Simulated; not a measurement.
# S2N6O4F2, PBEsol: a self-consistent calculation at fixed positions

Program: an electronic-structure code (development build), plane waves with its own PAW datasets. The cell is disordered. It was generated, and needn't be a real material.

## Input

Lengths are in Å, energies in eV and positions fractional. Keys for the starting density, mixing and convergence are left out.

```yaml
crystal:
  lattice:
    - [5.989293, 0.682292, -0.046121]
    - [-0.048178, 6.087624, 0.261765]
    - [-0.091292, 0.204127, 5.613871]
  atoms:
    - { symbol: S, position: [0.951327, 0.247804, 0.674309] }
    - { symbol: S, position: [0.648092, 0.655323, 0.562123] }
    - { symbol: "N", position: [0.320974, 0.403667, 0.494705] }
    - { symbol: "N", position: [0.864906, 0.660248, 0.986738] }
    - { symbol: "N", position: [0.08765, 0.285503, 0.188828] }
    - { symbol: "N", position: [0.044372, 0.818043, 0.611725] }
    - { symbol: "N", position: [0.523936, 0.263855, 0.03666] }
    - { symbol: "N", position: [0.230429, 0.529599, 0.879519] }
    - { symbol: O, position: [0.812165, 0.955765, 0.26232] }
    - { symbol: O, position: [0.413337, 0.975598, 0.295895] }
    - { symbol: O, position: [0.271534, 0.97091, 0.899456] }
    - { symbol: O, position: [0.166597, 0.714757, 0.236595] }
    - { symbol: F, position: [0.5028, 0.685458, 0.072513] }
    - { symbol: F, position: [0.665957, 0.981595, 0.822206] }
kpoints:
  mp_grid: { grid: [3, 3, 3], shift: [0.0, 0.0, 0.0] }
magnetization:
  spin_polarized: false
scf:
  occupations: { method: fermi_dirac }
  lower_state_search: "off"
hamiltonian:
  pseudopotentials: { kind: paw }
  xc: pbesol
basis:
  ecutwfc: 420
```

## Result

- Free energy: -7824.5126 eV per cell, -558.8938 eV per atom (its zero depends on the PAW datasets)
- Energy extrapolated to zero smearing: -7824.2200 eV per cell
- Valence electrons: 80
- k-points at the start of the run: 14
- Spin: not polarised

Electrons near each atom are the smooth valence density's integral over a sphere (radii in Å: S 1.32, N 1.02, O 0.95, F 0.96). The spheres may overlap, only waves up to 11 Å⁻¹ are summed, and the values aren't ionic charges.

| Atom | Electrons |
|---|---|
| S 1 | 4.54 |
| S 2 | 4.55 |
| N 3 | 3.98 |
| N 4 | 3.93 |
| N 5 | 3.94 |
| N 6 | 3.96 |
| N 7 | 3.90 |
| N 8 | 3.98 |
| O 9 | 5.07 |
| O 10 | 5.05 |
| O 11 | 5.06 |
| O 12 | 5.06 |
| F 13 | 6.41 |
| F 14 | 6.42 |

Long-wave Fourier components of the smooth valence density, as its integral over the cell times exp(-iG·r), in electrons:

| h k l | d, Å | Re | Im |
|---|---|---|---|
| 0 1 0 | 6.040 | 6.58 | 12.1 |
| 1 0 0 | 5.993 | -3.66 | -4.91 |
| 0 0 1 | 5.598 | 10.9 | -3.15 |
| 1 1 0 | 4.501 | -4.41 | 4.59 |
| 0 1 1 | 4.284 | 3.91 | 2.67 |
| 1 0 -1 | 4.150 | -1.64 | -2.79 |
| 1 -1 0 | 4.043 | -0.41 | 8.36 |
| 1 0 1 | 4.035 | -11.0 | 1.64 |
| 0 1 -1 | 3.948 | -1.86 | 3.63 |
| 1 1 1 | 3.578 | -2.96 | -2.47 |
| 1 1 -1 | 3.442 | -1.24 | -1.31 |
| 1 -1 -1 | 3.399 | -5.32 | -0.45 |
| 1 -1 1 | 3.169 | -3.45 | 0.80 |
| 0 2 0 | 3.020 | 0.98 | 1.45 |

This state isn't known to be the ground state.
